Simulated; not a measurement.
# ThTi2O6, PBE +U: a self-consistent calculation at fixed positions

Program: an electronic-structure code (development build), plane waves with its own PAW datasets. The cell is strained, with displaced atoms. It was generated, and needn't be a real material.

## Input

Lengths are in Å, energies in eV and positions fractional. Keys for the starting density, mixing and convergence are left out.

```yaml
crystal:
  lattice:
    - [0.015347, 3.748374, -0.026881]
    - [4.968979, -1.854488, 0.031667]
    - [-1.554239, 1.911414, -5.976983]
  atoms:
    - { symbol: Th, position: [0.999558, 0.011375, 0.004436] }
    - { symbol: Ti, position: [0.827364, 0.242447, 0.594952] }
    - { symbol: Ti, position: [0.177674, 0.75788, 0.387836] }
    - { symbol: O, position: [0.989124, 0.654513, 0.686958] }
    - { symbol: O, position: [0.018116, 0.362477, 0.322707] }
    - { symbol: O, position: [0.658942, 0.191655, 0.871125] }
    - { symbol: O, position: [0.340787, 0.798938, 0.112537] }
    - { symbol: O, position: [0.284413, 0.152062, 0.581686] }
    - { symbol: O, position: [0.719437, 0.842788, 0.411664] }
kpoints:
  mp_grid: { grid: [5, 4, 3], shift: [0.5, 0.5, 0.5] }
magnetization:
  spin_polarized: false
scf:
  occupations: { method: cold, width: 0.033 }
hamiltonian:
  pseudopotentials: { kind: paw }
  xc: pbe
  hubbard:
    projectors: all-electron-ortho-atomic
    sites:
      - { species: Ti, l: d, u_eff: 4.89 }
      - { species: O, l: p, u_eff: 0.0 }
    v: [{ species: [Ti, O], l: [d, p], v: 0.58, r_cut: 2.113 }]
basis:
  ecutwfc: 420
```

## Result

- Free energy: -21645.1257 eV per cell, -2405.0140 eV per atom (its zero depends on the PAW datasets)
- Energy extrapolated to zero smearing: -21645.1257 eV per cell
- Valence electrons: 72
- k-points at the start of the run: 30
- Spin: not polarised

Electrons near each atom are the smooth valence density's integral over a sphere (radii in Å: Th 1.40, Ti 1.40, O 0.95). The spheres may overlap, only waves up to 11 Å⁻¹ are summed, and the values aren't ionic charges.

| Atom | Electrons |
|---|---|
| Th 1 | 8.74 |
| Ti 2 | 12.32 |
| Ti 3 | 12.40 |
| O 4 | 5.77 |
| O 5 | 5.84 |
| O 6 | 5.85 |
| O 7 | 5.85 |
| O 8 | 5.84 |
| O 9 | 5.84 |

Long-wave Fourier components of the smooth valence density, as its integral over the cell times exp(-iG·r), in electrons:

| h k l | d, Å | Re | Im |
|---|---|---|---|
| 0 0 1 | 5.957 | -13.7 | -0.69 |
| 0 1 0 | 4.809 | 11.3 | 0.07 |
| 0 1 -1 | 4.325 | -8.33 | 0.25 |
| 1 -1 1 | 3.439 | 13.1 | 0.36 |
| 1 0 0 | 3.439 | 14.5 | -0.30 |
| 0 1 1 | 3.345 | 16.8 | 1.02 |
| 1 0 1 | 3.293 | -16.7 | -0.81 |
| 1 -1 0 | 3.248 | -16.3 | 0.45 |
| 0 0 2 | 2.979 | 6.42 | 0.80 |
| 0 1 -2 | 2.886 | 15.8 | -1.18 |
| 1 -1 2 | 2.767 | 3.15 | 0.48 |
| 1 0 -1 | 2.740 | 1.62 | -0.03 |
| 1 0 2 | 2.530 | -4.61 | 0.43 |
| 1 1 0 | 2.494 | 5.96 | 0.15 |

This state isn't known to be the ground state.
